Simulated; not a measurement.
# BeCu, a composed functional: a self-consistent calculation at fixed positions

Program: an electronic-structure code (development build), plane waves with its own PAW datasets. The cell is strained, with displaced atoms. It was generated, and needn't be a real material.

## Input

Lengths are in Å, energies in eV and positions fractional. Keys for the starting density, mixing and convergence are left out.

```yaml
crystal:
  lattice:
    - [2.729677, -0.011873, -0.010982]
    - [-0.011873, 2.719687, -0.005395]
    - [-0.010982, -0.005395, 2.713477]
  atoms:
    - { symbol: Be, position: [0.042865, 0.929416, 0.998638], spin: 0.0 }
    - { symbol: Cu, position: [0.40433, 0.531503, 0.648609], spin: 1.0 }
kpoints:
  mp_grid: { grid: [4, 4, 4], shift: [0, 0, 0] }
magnetization:
  spin_polarized: true
scf:
  occupations: { method: fermi_dirac }
hamiltonian:
  pseudopotentials: { kind: paw }
  xc:
    exchange: pbe
    correlation: pbe
    exx: { coeff: 0.23, omega: 0.285 }
basis:
  ecutwfc: 420
```

## Result

The hybrid ran on the mesh above. Its free energy and density were then corrected to a 7×7×7 mesh, by adding the change that a PBE run showed between the two meshes.

- Free energy: -6715.9664 eV per cell, -3357.9832 eV per atom (its zero depends on the PAW datasets)
- Valence electrons: 21
- k-points at the start of the run: 36
- Spin: collinear, with every site's spin moment under 0.01 μB

Electrons near each atom are the smooth valence density's integral over a sphere (radii in Å: Be 1.31, Cu 1.40). The spheres may overlap, only waves up to 11 Å⁻¹ are summed, and the values aren't ionic charges.

| Atom | Electrons |
|---|---|
| Be 1 | 2.91 |
| Cu 2 | 19.14 |

Long-wave Fourier components of the smooth valence density, as the integral over the cell of the density times exp(-iG·r), in electrons:

| h k l | d, Å | Re | Im |
|---|---|---|---|
| 1 0 0 | 2.729 | -11.1 | -8.07 |
| 0 1 0 | 2.720 | -13.3 | 2.98 |
| 0 0 1 | 2.713 | -7.79 | 11.2 |
| 1 -1 0 | 1.935 | 7.64 | 7.91 |
| 1 0 -1 | 1.932 | 0.33 | 11.0 |
| 0 1 -1 | 1.925 | 8.16 | 7.38 |
| 1 1 0 | 1.918 | 10.1 | 4.30 |
| 0 1 1 | 1.917 | 4.59 | -9.89 |
| 1 0 1 | 1.917 | 10.4 | -3.59 |
| 1 -1 -1 | 1.578 | 1.37 | -8.97 |
| 1 -1 1 | 1.573 | -9.06 | 1.25 |
| 1 1 -1 | 1.573 | -2.16 | -8.86 |
| 1 1 1 | 1.560 | -7.82 | 4.56 |
| 2 0 0 | 1.365 | 2.67 | 7.13 |

This state isn't known to be the ground state.
